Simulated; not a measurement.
# Pd4Sb8, PBE: a self-consistent calculation at fixed positions

Program: an electronic-structure code (development build), plane waves with its own PAW datasets. The cell is a known structure type with other elements put in, then strained and with its atoms displaced. It was generated, and needn't be a real material.

## Input

Lengths are in Å, energies in eV and positions fractional. Keys for the starting density, mixing and convergence are left out.

```yaml
crystal:
  lattice:
    - [6.352033, -0.005487, 0.016856]
    - [-0.005487, 6.664922, 0.006893]
    - [0.016856, 0.006893, 6.365371]
  atoms:
    - { symbol: Pd, position: [0.001095, 0.98072, 0.035536] }
    - { symbol: Pd, position: [0.497782, 0.029478, 0.502502] }
    - { symbol: Pd, position: [0.483764, 0.546218, 0.98696] }
    - { symbol: Pd, position: [0.978755, 0.504286, 0.480465] }
    - { symbol: Sb, position: [0.352822, 0.34262, 0.37178] }
    - { symbol: Sb, position: [0.1295, 0.634821, 0.873425] }
    - { symbol: Sb, position: [0.856201, 0.109633, 0.645468] }
    - { symbol: Sb, position: [0.583941, 0.872009, 0.10859] }
    - { symbol: Sb, position: [0.647397, 0.617728, 0.644116] }
    - { symbol: Sb, position: [0.873717, 0.366279, 0.099212] }
    - { symbol: Sb, position: [0.115867, 0.899038, 0.373634] }
    - { symbol: Sb, position: [0.368831, 0.12798, 0.871113] }
kpoints:
  mp_grid: { grid: [3, 3, 3], shift: [0.5, 0.0, 0.5] }
magnetization:
  spin_polarized: false
scf:
  occupations: { method: cold, width: 0.206 }
  lower_state_search: "off"
hamiltonian:
  pseudopotentials: { kind: paw }
  xc: pbe
basis:
  ecutwfc: 420
```

## Result

- Free energy: -79768.0738 eV per cell, -6647.3395 eV per atom (its zero depends on the PAW datasets)
- Energy extrapolated to zero smearing: -79768.0818 eV per cell
- Valence electrons: 192
- k-points at the start of the run: 14
- Spin: not polarised

Electrons near each atom are the smooth valence density's integral over a sphere (radii in Å: Pd 1.40, Sb 1.40). The spheres may overlap, only waves up to 11 Å⁻¹ are summed, and the values aren't ionic charges.

| Atom | Electrons |
|---|---|
| Pd 1 | 17.62 |
| Pd 2 | 17.63 |
| Pd 3 | 17.70 |
| Pd 4 | 17.44 |
| Sb 5 | 13.14 |
| Sb 6 | 13.22 |
| Sb 7 | 13.16 |
| Sb 8 | 13.28 |
| Sb 9 | 13.19 |
| Sb 10 | 13.10 |
| Sb 11 | 13.28 |
| Sb 12 | 13.19 |

Long-wave Fourier components of the smooth valence density, as its integral over the cell times exp(-iG·r), in electrons:

| h k l | d, Å | Re | Im |
|---|---|---|---|
| 0 1 0 | 6.665 | 4.83 | 1.47 |
| 0 0 1 | 6.365 | 4.27 | 0.77 |
| 1 0 0 | 6.352 | 0.06 | -1.43 |
| 0 1 1 | 4.608 | -4.00 | 5.37 |
| 1 -1 0 | 4.602 | -0.93 | -4.32 |
| 0 1 -1 | 4.598 | 0.36 | 14.0 |
| 1 1 0 | 4.594 | -3.14 | -2.77 |
| 1 0 1 | 4.508 | -7.85 | -9.19 |
| 1 0 -1 | 4.484 | 3.22 | 2.52 |
| 1 1 1 | 3.735 | 26.6 | -5.46 |
| 1 -1 1 | 3.734 | 18.8 | 10.5 |
| 1 -1 -1 | 3.725 | 20.9 | 12.6 |
| 1 1 -1 | 3.716 | 30.5 | -7.46 |
| 0 2 0 | 3.333 | 45.8 | -10.2 |

This state isn't known to be the ground state.
